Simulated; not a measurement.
# Ba2CaTeO5, a composed functional: a self-consistent calculation at fixed positions

Program: an electronic-structure code (development build), plane waves with its own PAW datasets. The cell is a crystal's, with a point defect. It was generated, and needn't be a real material.

## Input

Lengths are in Å, energies in eV and positions fractional. Keys for the starting density, mixing and convergence are left out.

```yaml
crystal:
  lattice:
    - [0.012669, 4.281268, 4.392427]
    - [4.300072, -0.009389, 4.414486]
    - [4.180064, 4.183319, 0.110619]
  atoms:
    - { symbol: Ba, position: [0.249931, 0.246216, 0.248176] }
    - { symbol: Ba, position: [0.756439, 0.747448, 0.74755] }
    - { symbol: Ca, position: [0.009028, 0.995369, 0.998903] }
    - { symbol: Te, position: [0.496828, 0.50449, 0.503469] }
    - { symbol: O, position: [0.733016, 0.272382, 0.266709] }
    - { symbol: O, position: [0.260376, 0.73164, 0.741051] }
    - { symbol: O, position: [0.733753, 0.260897, 0.731291] }
    - { symbol: O, position: [0.263362, 0.273155, 0.731218] }
    - { symbol: O, position: [0.727694, 0.729285, 0.268389] }
kpoints:
  mp_grid: { grid: [4, 4, 4], shift: [0.5, 0.5, 0.5] }
magnetization:
  spin_polarized: false
scf:
  occupations: { method: fermi_dirac }
  lower_state_search: "off"
hamiltonian:
  pseudopotentials: { kind: paw }
  xc: { exchange: r2scan, correlation: pbe }
basis:
  ecutwfc: 500
```

## Result

- Free energy: -23596.0268 eV per cell, -2621.7808 eV per atom (its zero depends on the PAW datasets)
- Energy extrapolated to zero smearing: -23596.0268 eV per cell
- Valence electrons: 76
- k-points at the start of the run: 32
- Spin: not polarised

Electrons near each atom are the smooth valence density's integral over a sphere (radii in Å: Ba 1.40, Ca 1.40, Te 1.40, O 0.95). The spheres may overlap, only waves up to 11 Å⁻¹ are summed, and the values aren't ionic charges.

| Atom | Electrons |
|---|---|
| Ba 1 | 7.32 |
| Ba 2 | 7.32 |
| Ca 3 | 8.64 |
| Te 4 | 14.75 |
| O 5 | 5.75 |
| O 6 | 5.77 |
| O 7 | 5.74 |
| O 8 | 5.73 |
| O 9 | 5.74 |

Long-wave Fourier components of the smooth valence density, as its integral over the cell times exp(-iG·r), in electrons:

| h k l | d, Å | Re | Im |
|---|---|---|---|
| 0 1 0 | 4.991 | -8.15 | -4.92 |
| 1 1 1 | 4.973 | -8.83 | 5.61 |
| 1 0 0 | 4.957 | -7.36 | 4.74 |
| 0 0 1 | 4.806 | -7.62 | 5.73 |
| 1 1 0 | 4.346 | 13.4 | -0.25 |
| 1 0 1 | 4.235 | 23.9 | -0.94 |
| 0 1 1 | 4.231 | 13.3 | -0.11 |
| 1 2 1 | 3.080 | 8.90 | 0.25 |
| 2 1 1 | 3.066 | 17.8 | -1.92 |
| 1 -1 0 | 3.033 | 17.4 | -0.83 |
| 0 1 -1 | 3.001 | 17.3 | 0.91 |
| 1 0 -1 | 2.985 | 8.20 | -0.93 |
| 1 1 2 | 2.955 | 17.0 | -0.76 |
| 2 2 1 | 2.640 | -2.02 | 4.14 |

This state isn't known to be the ground state.
